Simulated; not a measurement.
# NiMn3N, a composed functional: a self-consistent calculation at fixed positions

Program: an electronic-structure code (development build), plane waves with its own PAW datasets. The cell is strained, with displaced atoms. It was generated, and needn't be a real material.

## Input

Lengths are in Å, energies in eV and positions fractional. Keys for the starting density, mixing and convergence are left out.

```yaml
crystal:
  lattice:
    - [3.798384, 0.003388, -0.020481]
    - [0.003388, 3.788783, -0.008116]
    - [-0.020481, -0.008116, 3.758717]
  atoms:
    - { symbol: Ni, position: [0.991235, 0.010083, 0.017486] }
    - { symbol: Mn, position: [0.005609, 0.498989, 0.475456] }
    - { symbol: Mn, position: [0.491621, 0.983329, 0.49233] }
    - { symbol: Mn, position: [0.500166, 0.536478, 0.982452] }
    - { symbol: "N", position: [0.482395, 0.495865, 0.503935] }
kpoints:
  mp_grid: { grid: [5, 5, 5], shift: [0.5, 0.5, 0.5] }
magnetization:
  spin_polarized: false
scf:
  occupations: { method: gaussian, width: 0.0166 }
  lower_state_search: "off"
hamiltonian:
  pseudopotentials: { kind: paw }
  xc: { exchange: r2scan, correlation: pbe }
basis:
  ecutwfc: 500
```

## Result

- Free energy: -17938.5118 eV per cell, -3587.7024 eV per atom (its zero depends on the PAW datasets)
- Energy extrapolated to zero smearing: -17938.5115 eV per cell
- Valence electrons: 68
- k-points at the start of the run: 63
- Spin: not polarised

Electrons near each atom are the smooth valence density's integral over a sphere (radii in Å: Ni 1.38, Mn 1.40, N 1.02). The spheres may overlap, only waves up to 11 Å⁻¹ are summed, and the values aren't ionic charges.

| Atom | Electrons |
|---|---|
| Ni 1 | 17.68 |
| Mn 2 | 15.25 |
| Mn 3 | 15.27 |
| Mn 4 | 15.32 |
| N 5 | 5.41 |

Long-wave Fourier components of the smooth valence density, as the integral over the cell of the density times exp(-iG·r), in electrons:

| h k l | d, Å | Re | Im |
|---|---|---|---|
| 1 0 0 | 3.798 | -0.56 | -0.63 |
| 0 1 0 | 3.789 | -0.35 | 2.82 |
| 0 0 1 | 3.759 | -0.56 | -2.63 |
| 1 0 -1 | 2.686 | 6.23 | 5.52 |
| 1 1 0 | 2.685 | 6.03 | -3.14 |
| 1 -1 0 | 2.680 | 5.86 | 4.91 |
| 0 1 -1 | 2.674 | 6.63 | 2.01 |
| 0 1 1 | 2.663 | 6.03 | -1.02 |
| 1 0 1 | 2.657 | 6.21 | -1.67 |
| 1 1 -1 | 2.196 | 32.6 | -2.59 |
| 1 -1 -1 | 2.187 | 32.6 | 0.80 |
| 1 -1 1 | 2.177 | 32.5 | 3.51 |
| 1 1 1 | 2.174 | 32.6 | 0.11 |
| 2 0 0 | 1.899 | 32.9 | 1.74 |

This state isn't known to be the ground state. Spin polarisation was switched off, and a magnetic state may lie much lower.
